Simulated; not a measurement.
# Hg4As6Br2, r2SCAN: a self-consistent calculation at fixed positions

Program: an electronic-structure code (development build), plane waves with its own PAW datasets. The cell is a known structure type with other elements put in, at an estimated volume. It was generated, and needn't be a real material.

## Input

Lengths are in Å, energies in eV and positions fractional. Keys for the starting density, mixing and convergence are left out.

```yaml
crystal:
  lattice:
    - [4.162746, 4.683798, 0.0]
    - [4.162746, -4.683798, 0.0]
    - [1.388544, 0.0, -7.640641]
  atoms:
    - { symbol: Hg, position: [0.147, 0.853, 0.0] }
    - { symbol: Hg, position: [0.853, 0.147, 0.5] }
    - { symbol: Hg, position: [0.651, 0.357, 0.92] }
    - { symbol: Hg, position: [0.357, 0.651, 0.42] }
    - { symbol: As, position: [0.168, 0.092, 0.685] }
    - { symbol: As, position: [0.092, 0.168, 0.185] }
    - { symbol: As, position: [0.042, 0.458, 0.995] }
    - { symbol: As, position: [0.458, 0.042, 0.495] }
    - { symbol: As, position: [0.418, 0.338, 0.21] }
    - { symbol: As, position: [0.338, 0.418, 0.71] }
    - { symbol: Br, position: [0.623, 0.875, 0.93] }
    - { symbol: Br, position: [0.875, 0.623, 0.43] }
kpoints:
  mp_grid: { grid: [3, 3, 3], shift: [0.5, 0.5, 0.0] }
magnetization:
  spin_polarized: false
scf:
  occupations: { method: methfessel_paxton, width: 0.0271 }
  lower_state_search: "off"
hamiltonian:
  pseudopotentials: { kind: paw }
  xc: r2scan
basis:
  ecutwfc: 500
```

## Result

- Free energy: -90084.6346 eV per cell, -7507.0529 eV per atom (its zero depends on the PAW datasets)
- Energy extrapolated to zero smearing: -90084.6346 eV per cell
- Valence electrons: 184
- k-points at the start of the run: 10
- Spin: not polarised

Electrons near each atom are the smooth valence density's integral over a sphere (radii in Å: Hg 1.40, As 1.40, Br 1.40). The spheres may overlap, only waves up to 11 Å⁻¹ are summed, and the values aren't ionic charges.

| Atom | Electrons |
|---|---|
| Hg 1 | 18.64 |
| Hg 2 | 18.64 |
| Hg 3 | 18.62 |
| Hg 4 | 18.62 |
| As 5 | 14.40 |
| As 6 | 14.40 |
| As 7 | 14.20 |
| As 8 | 14.20 |
| As 9 | 14.20 |
| As 10 | 14.20 |
| Br 11 | 6.06 |
| Br 12 | 6.06 |

Long-wave Fourier components of the smooth valence density, as its integral over the cell times exp(-iG·r), in electrons:

| h k l | d, Å | Re | Im |
|---|---|---|---|
| 0 1 0 | 6.166 | -0.95 | -35.3 |
| 1 0 0 | 6.166 | -0.95 | -35.3 |
| 0 1 1 | 5.149 | -14.5 | 2.39 |
| 1 0 1 | 5.149 | 14.5 | -2.39 |
| 1 -1 0 | 4.684 | 4.64 | 0.00 |
| 0 1 -1 | 4.511 | -23.0 | -1.11 |
| 1 0 -1 | 4.511 | 23.0 | 1.11 |
| 1 1 0 | 4.096 | 27.9 | -1.60 |
| 1 -1 1 | 3.993 | 8.90 | -33.4 |
| 1 -1 -1 | 3.993 | -8.90 | -33.4 |
| 0 0 2 | 3.820 | 37.5 | 4.87 |
| 0 1 2 | 3.463 | -11.0 | 3.80 |
| 1 0 2 | 3.463 | -11.0 | 3.80 |
| 0 2 0 | 3.083 | 3.32 | 0.11 |

This state isn't known to be the ground state.
